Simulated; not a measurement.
# CaAu2Ge2, r2SCAN: a self-consistent calculation at fixed positions

Program: an electronic-structure code (development build), plane waves with its own PAW datasets. The cell is strained, with displaced atoms. It was generated, and needn't be a real material.

## Input

Lengths are in Å, energies in eV and positions fractional. Keys for the starting density, mixing and convergence are left out.

```yaml
crystal:
  lattice:
    - [-0.000229, 4.497954, 0.000261]
    - [4.497516, -0.000229, 0.000541]
    - [2.248019, 2.248561, -5.194641]
  atoms:
    - { symbol: Ca, position: [0.990846, 0.023896, 0.981363] }
    - { symbol: Au, position: [0.723455, 0.237856, 0.508066] }
    - { symbol: Au, position: [0.275862, 0.771025, 0.466935] }
    - { symbol: Ge, position: [0.389708, 0.377235, 0.250144] }
    - { symbol: Ge, position: [0.621892, 0.64599, 0.714244] }
kpoints:
  mp_grid: { grid: [4, 4, 4], shift: [0.0, 0.0, 0.0] }
magnetization:
  spin_polarized: false
scf:
  occupations: { method: gaussian, width: 0.0346 }
  lower_state_search: "off"
hamiltonian:
  pseudopotentials: { kind: paw }
  xc: r2scan
basis:
  ecutwfc: 500
```

## Result

- Free energy: -36756.2912 eV per cell, -7351.2582 eV per atom (its zero depends on the PAW datasets)
- Energy extrapolated to zero smearing: -36756.2905 eV per cell
- Valence electrons: 76
- k-points at the start of the run: 36
- Spin: not polarised

Electrons near each atom are the smooth valence density's integral over a sphere (radii in Å: Ca 1.40, Au 1.40, Ge 1.40). The spheres may overlap, only waves up to 11 Å⁻¹ are summed, and the values aren't ionic charges.

| Atom | Electrons |
|---|---|
| Ca 1 | 8.28 |
| Au 2 | 18.05 |
| Au 3 | 18.04 |
| Ge 4 | 13.08 |
| Ge 5 | 13.12 |

Long-wave Fourier components of the smooth valence density, as its integral over the cell times exp(-iG·r), in electrons:

| h k l | d, Å | Re | Im |
|---|---|---|---|
| 0 0 1 | 5.195 | -26.6 | -1.88 |
| 1 0 0 | 4.128 | -14.7 | 1.00 |
| 0 1 0 | 4.128 | -5.03 | -0.04 |
| 1 0 1 | 4.128 | -5.18 | 0.31 |
| 0 1 1 | 4.127 | -7.36 | -0.78 |
| 1 -1 0 | 3.180 | 0.84 | 1.19 |
| 1 1 1 | 3.180 | 1.21 | -1.10 |
| 0 1 -1 | 2.744 | 14.7 | -3.57 |
| 1 0 -1 | 2.744 | 24.8 | -2.79 |
| 1 0 2 | 2.744 | 22.6 | 4.78 |
| 0 1 2 | 2.744 | 16.5 | 2.24 |
| 1 -1 1 | 2.713 | 21.9 | 3.31 |
| 1 1 0 | 2.713 | 25.5 | -0.99 |
| 1 -1 -1 | 2.712 | 26.0 | -0.56 |

This state isn't known to be the ground state.
